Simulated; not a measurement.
# Be8C4, PBEsol: a self-consistent calculation at fixed positions

Program: an electronic-structure code (development build), plane waves with its own PAW datasets. The cell is strained, with displaced atoms. It was generated, and needn't be a real material.

## Input

Lengths are in Å, energies in eV and positions fractional. Keys for the starting density, mixing and convergence are left out.

```yaml
crystal:
  lattice:
    - [-2.025841, 2.157206, 4.203156]
    - [2.388335, -2.166056, 4.388828]
    - [2.197078, 2.151621, 0.088411]
  atoms:
    - { symbol: Be, position: [0.128246, 0.123712, 0.502334] }
    - { symbol: Be, position: [0.120581, 0.623869, 0.988806] }
    - { symbol: Be, position: [0.625712, 0.124144, 0.004776] }
    - { symbol: Be, position: [0.627093, 0.628528, 0.499405] }
    - { symbol: Be, position: [0.367033, 0.375002, 0.503965] }
    - { symbol: Be, position: [0.379463, 0.874212, 0.997565] }
    - { symbol: Be, position: [0.878198, 0.371833, 0.003398] }
    - { symbol: Be, position: [0.875129, 0.877707, 0.50344] }
    - { symbol: C, position: [0.994884, 0.007575, 0.0101] }
    - { symbol: C, position: [0.997381, 0.497643, 0.496189] }
    - { symbol: C, position: [0.500449, 0.000875, 0.496275] }
    - { symbol: C, position: [0.505609, 0.498942, 0.998161] }
kpoints:
  mp_grid: { grid: [4, 4, 6], shift: [0.5, 0.0, 0.5] }
magnetization:
  spin_polarized: false
scf:
  occupations: { method: fermi_dirac }
  lower_state_search: "off"
hamiltonian:
  pseudopotentials: { kind: paw }
  xc: pbesol
basis:
  ecutwfc: 420
```

## Result

- Free energy: -1712.1575 eV per cell, -142.6798 eV per atom (its zero depends on the PAW datasets)
- Energy extrapolated to zero smearing: -1712.1573 eV per cell
- Valence electrons: 32
- k-points at the start of the run: 48
- Spin: not polarised

Electrons near each atom are the smooth valence density's integral over a sphere (radii in Å: Be 1.31, C 1.06). The spheres may overlap, only waves up to 11 Å⁻¹ are summed, and the values aren't ionic charges.

| Atom | Electrons |
|---|---|
| Be 1 | 3.18 |
| Be 2 | 3.04 |
| Be 3 | 3.20 |
| Be 4 | 3.17 |
| Be 5 | 3.11 |
| Be 6 | 3.10 |
| Be 7 | 3.24 |
| Be 8 | 3.14 |
| C 9 | 4.15 |
| C 10 | 4.17 |
| C 11 | 4.17 |
| C 12 | 4.12 |

Long-wave Fourier components of the smooth valence density, as its integral over the cell times exp(-iG·r), in electrons:

| h k l | d, Å | Re | Im |
|---|---|---|---|
| 0 1 0 | 5.155 | 0.04 | -0.27 |
| 1 0 0 | 4.871 | 0.05 | 0.29 |
| 1 1 0 | 4.285 | -0.14 | -0.23 |
| 1 -1 0 | 3.084 | -0.02 | 0.17 |
| 0 0 1 | 3.071 | -0.02 | -0.20 |
| 0 1 1 | 2.697 | -0.06 | -0.29 |
| 1 2 0 | 2.653 | 0.04 | 0.03 |
| 1 0 1 | 2.619 | 0.04 | 0.01 |
| 0 1 -1 | 2.583 | 0.03 | 0.09 |
| 0 2 0 | 2.577 | 8.43 | -0.14 |
| 1 0 -1 | 2.577 | -0.05 | 0.28 |
| 1 1 1 | 2.566 | 8.34 | -0.06 |
| 2 1 0 | 2.535 | 0.03 | 0.11 |
| 2 0 0 | 2.435 | 7.48 | 0.04 |

This state isn't known to be the ground state.
